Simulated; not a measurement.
# Pr2Ni2Si6, a composed functional: a self-consistent calculation at fixed positions

Program: an electronic-structure code (development build), plane waves with its own PAW datasets. The cell is a known structure type with other elements put in, at an estimated volume. It was generated, and needn't be a real material.

## Input

Lengths are in Å, energies in eV and positions fractional. Keys for the starting density, mixing and convergence are left out.

```yaml
crystal:
  lattice:
    - [4.02918564, 0.0, 0.0]
    - [2.01459232, -10.77893526, 0.0]
    - [0.0, 0.0, -4.04575376]
  atoms:
    - { symbol: Pr, position: [0.33122, 0.33756, 0.5] }
    - { symbol: Pr, position: [0.66878, 0.66244, 0.5] }
    - { symbol: Ni, position: [0.11061, 0.77878, 0.0] }
    - { symbol: Ni, position: [0.88939, 0.22122, 0.0] }
    - { symbol: Si, position: [0.05585, 0.8883, 0.5] }
    - { symbol: Si, position: [0.94415, 0.1117, 0.5] }
    - { symbol: Si, position: [0.21787, 0.56426, 0.0] }
    - { symbol: Si, position: [0.78213, 0.43574, 0.0] }
    - { symbol: Si, position: [0.44397, 0.11206, 0.0] }
    - { symbol: Si, position: [0.55603, 0.88794, 0.0] }
kpoints:
  mp_grid: { grid: [5, 2, 5], shift: [0.0, 0.5, 0.5] }
magnetization:
  spin_polarized: false
scf:
  occupations: { method: fermi_dirac }
  lower_state_search: "off"
hamiltonian:
  pseudopotentials: { kind: paw }
  xc: { exchange: b88, correlation: pbe }
basis:
  ecutwfc: 420
```

## Result

- Free energy: -29453.7521 eV per cell, -2945.3752 eV per atom (its zero depends on the PAW datasets)
- Energy extrapolated to zero smearing: -29453.3438 eV per cell
- Valence electrons: 86
- k-points at the start of the run: 15
- Spin: not polarised

Electrons near each atom are the smooth valence density's integral over a sphere (radii in Å: Pr 1.40, Ni 1.38, Si 1.40). The spheres may overlap, only waves up to 11 Å⁻¹ are summed, and the values aren't ionic charges.

| Atom | Electrons |
|---|---|
| Pr 1 | 10.49 |
| Pr 2 | 10.49 |
| Ni 3 | 18.11 |
| Ni 4 | 18.11 |
| Si 5 | 3.39 |
| Si 6 | 3.39 |
| Si 7 | 3.53 |
| Si 8 | 3.53 |
| Si 9 | 3.38 |
| Si 10 | 3.38 |

Long-wave Fourier components of the smooth valence density, as the integral over the cell of the density times exp(-iG·r), in electrons:

| h k l | d, Å | Re | Im |
|---|---|---|---|
| 0 1 0 | 10.779 | -1.90 | 0.00 |
| 0 2 0 | 5.389 | -33.9 | 0.00 |
| 0 0 1 | 4.046 | 18.8 | 0.00 |
| 1 0 0 | 3.961 | 16.6 | 0.00 |
| 1 1 0 | 3.961 | 16.6 | 0.00 |
| 0 1 1 | 3.788 | 9.84 | 0.00 |
| 0 1 -1 | 3.788 | 9.84 | 0.00 |
| 0 3 0 | 3.593 | -5.70 | 0.00 |
| 1 -1 0 | 3.514 | -2.57 | 0.00 |
| 1 2 0 | 3.514 | -2.57 | 0.00 |
| 0 2 1 | 3.236 | -19.1 | 0.00 |
| 0 2 -1 | 3.236 | -19.1 | 0.00 |
| 1 3 0 | 2.944 | -29.7 | 0.00 |
| 1 -2 0 | 2.944 | -29.7 | 0.00 |

This state isn't known to be the ground state. Spin polarisation was switched off, and a magnetic state may lie much lower.
